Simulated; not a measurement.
# Cs2Br2F8, PBE: a self-consistent calculation at fixed positions

Program: an electronic-structure code (development build), plane waves with its own PAW datasets. The cell is strained, with displaced atoms. It was generated, and needn't be a real material.

## Input

Lengths are in Å, energies in eV and positions fractional. Keys for the starting density, mixing and convergence are left out.

```yaml
crystal:
  lattice:
    - [0.047962, 6.89473, -0.034009]
    - [5.58913, 0.038909, 0.023326]
    - [2.792589, 3.497521, -6.247179]
  atoms:
    - { symbol: Cs, position: [0.184481, 0.246308, 0.579811] }
    - { symbol: Cs, position: [0.751455, 0.77686, 0.449468] }
    - { symbol: Br, position: [0.5099, 0.993628, 0.998371] }
    - { symbol: Br, position: [0.002357, 0.505756, 0.971762] }
    - { symbol: F, position: [0.355339, 0.800058, 0.306014] }
    - { symbol: F, position: [0.709954, 0.178482, 0.642827] }
    - { symbol: F, position: [0.298352, 0.609513, 0.788827] }
    - { symbol: F, position: [0.898156, 0.613309, 0.768801] }
    - { symbol: F, position: [0.696576, 0.428799, 0.191876] }
    - { symbol: F, position: [0.070801, 0.366193, 0.245184] }
    - { symbol: F, position: [0.792901, 0.02401, 0.989057] }
    - { symbol: F, position: [0.201479, 0.029254, 0.954094] }
kpoints:
  mp_grid: { grid: [3, 4, 3], shift: [0.5, 0.5, 0.5] }
magnetization:
  spin_polarized: false
scf:
  occupations: { method: fermi_dirac }
  lower_state_search: "off"
hamiltonian:
  pseudopotentials: { kind: paw }
  xc: pbe
basis:
  ecutwfc: 420
```

## Result

- Free energy: -23370.8564 eV per cell, -1947.5714 eV per atom (its zero depends on the PAW datasets)
- Energy extrapolated to zero smearing: -23370.8561 eV per cell
- Valence electrons: 88
- k-points at the start of the run: 18
- Spin: not polarised

Electrons near each atom are the smooth valence density's integral over a sphere (radii in Å: Cs 1.40, Br 1.40, F 0.96). The spheres may overlap, only waves up to 11 Å⁻¹ are summed, and the values aren't ionic charges.

| Atom | Electrons |
|---|---|
| Cs 1 | 6.71 |
| Cs 2 | 6.69 |
| Br 3 | 5.96 |
| Br 4 | 6.52 |
| F 5 | 6.62 |
| F 6 | 6.57 |
| F 7 | 6.71 |
| F 8 | 6.65 |
| F 9 | 6.66 |
| F 10 | 6.58 |
| F 11 | 6.62 |
| F 12 | 6.58 |

Long-wave Fourier components of the smooth valence density, as the integral over the cell of the density times exp(-iG·r), in electrons:

| h k l | d, Å | Re | Im |
|---|---|---|---|
| 0 0 1 | 6.241 | 10.0 | 3.57 |
| 1 0 1 | 6.060 | 4.81 | 3.02 |
| 1 0 0 | 6.010 | 7.95 | 3.07 |
| 0 1 0 | 5.117 | -1.39 | -1.04 |
| 0 1 1 | 5.085 | 4.73 | 1.57 |
| 1 1 1 | 4.371 | -14.0 | -0.53 |
| 1 -1 0 | 4.312 | -12.9 | 6.52 |
| 1 1 0 | 3.581 | -5.70 | -5.17 |
| 1 1 2 | 3.580 | -5.53 | 1.68 |
| 1 0 2 | 3.578 | 10.6 | 5.75 |
| 1 -1 1 | 3.569 | -3.55 | -3.38 |
| 1 0 -1 | 3.547 | 3.48 | -4.84 |
| 1 -1 -1 | 3.527 | -7.67 | -3.87 |
| 2 0 1 | 3.447 | -3.04 | -4.70 |

This state isn't known to be the ground state.
